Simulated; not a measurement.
# Br2SBaH2, r2SCAN: a self-consistent calculation at fixed positions

Program: an electronic-structure code (development build), plane waves with its own PAW datasets. The cell is a crystal's, with a point defect. It was generated, and needn't be a real material.

## Input

Lengths are in Å, energies in eV and positions fractional. Keys for the starting density, mixing and convergence are left out.

```yaml
crystal:
  lattice:
    - [4.362706, 0.006806, -0.0029]
    - [0.006806, 4.33562, -0.009532]
    - [-0.004729, -0.015543, 7.272771]
  atoms:
    - { symbol: Br, position: [0.234666, 0.241568, 0.639882] }
    - { symbol: Br, position: [0.68069, 0.721093, 0.348912] }
    - { symbol: S, position: [0.258715, 0.277929, 0.184858] }
    - { symbol: Ba, position: [0.739702, 0.744063, 0.86549] }
    - { symbol: H, position: [0.744181, 0.239137, 0.996814] }
    - { symbol: H, position: [0.266309, 0.784814, 0.000947] }
kpoints:
  mp_grid: { grid: [4, 4, 3], shift: [0.5, 0.5, 0.5] }
magnetization:
  spin_polarized: false
scf:
  occupations: { method: fermi_dirac }
  lower_state_search: "off"
hamiltonian:
  pseudopotentials: { kind: paw }
  xc: r2scan
basis:
  ecutwfc: 500
```

## Result

- Free energy: -12488.5266 eV per cell, -2081.4211 eV per atom (its zero depends on the PAW datasets)
- Energy extrapolated to zero smearing: -12488.4889 eV per cell
- Valence electrons: 32
- k-points at the start of the run: 24
- Spin: not polarised

Electrons near each atom are the smooth valence density's integral over a sphere (radii in Å: Br 1.40, S 1.32, Ba 1.40, H 0.66). The spheres may overlap, only waves up to 11 Å⁻¹ are summed, and the values aren't ionic charges.

| Atom | Electrons |
|---|---|
| Br 1 | 6.05 |
| Br 2 | 5.89 |
| S 3 | 4.70 |
| Ba 4 | 7.36 |
| H 5 | 0.55 |
| H 6 | 0.55 |

Long-wave Fourier components of the smooth valence density, as its integral over the cell times exp(-iG·r), in electrons:

| h k l | d, Å | Re | Im |
|---|---|---|---|
| 0 0 1 | 7.273 | 1.80 | 0.99 |
| 1 0 0 | 4.363 | -2.17 | 1.19 |
| 0 1 0 | 4.336 | -1.22 | 1.54 |
| 1 0 -1 | 3.743 | 0.94 | 0.69 |
| 1 0 1 | 3.739 | -0.29 | 3.85 |
| 0 1 -1 | 3.731 | 0.43 | 0.95 |
| 0 1 1 | 3.717 | -0.14 | 3.20 |
| 0 0 2 | 3.636 | -3.15 | 1.99 |
| 1 1 0 | 3.080 | -10.1 | -2.12 |
| 1 -1 0 | 3.071 | 10.5 | 1.20 |
| 1 1 -1 | 2.840 | 1.36 | 1.57 |
| 1 1 1 | 2.832 | 0.94 | 0.43 |
| 1 -1 1 | 2.831 | -0.79 | 0.01 |
| 1 -1 -1 | 2.826 | -1.98 | -0.65 |

This state isn't known to be the ground state.
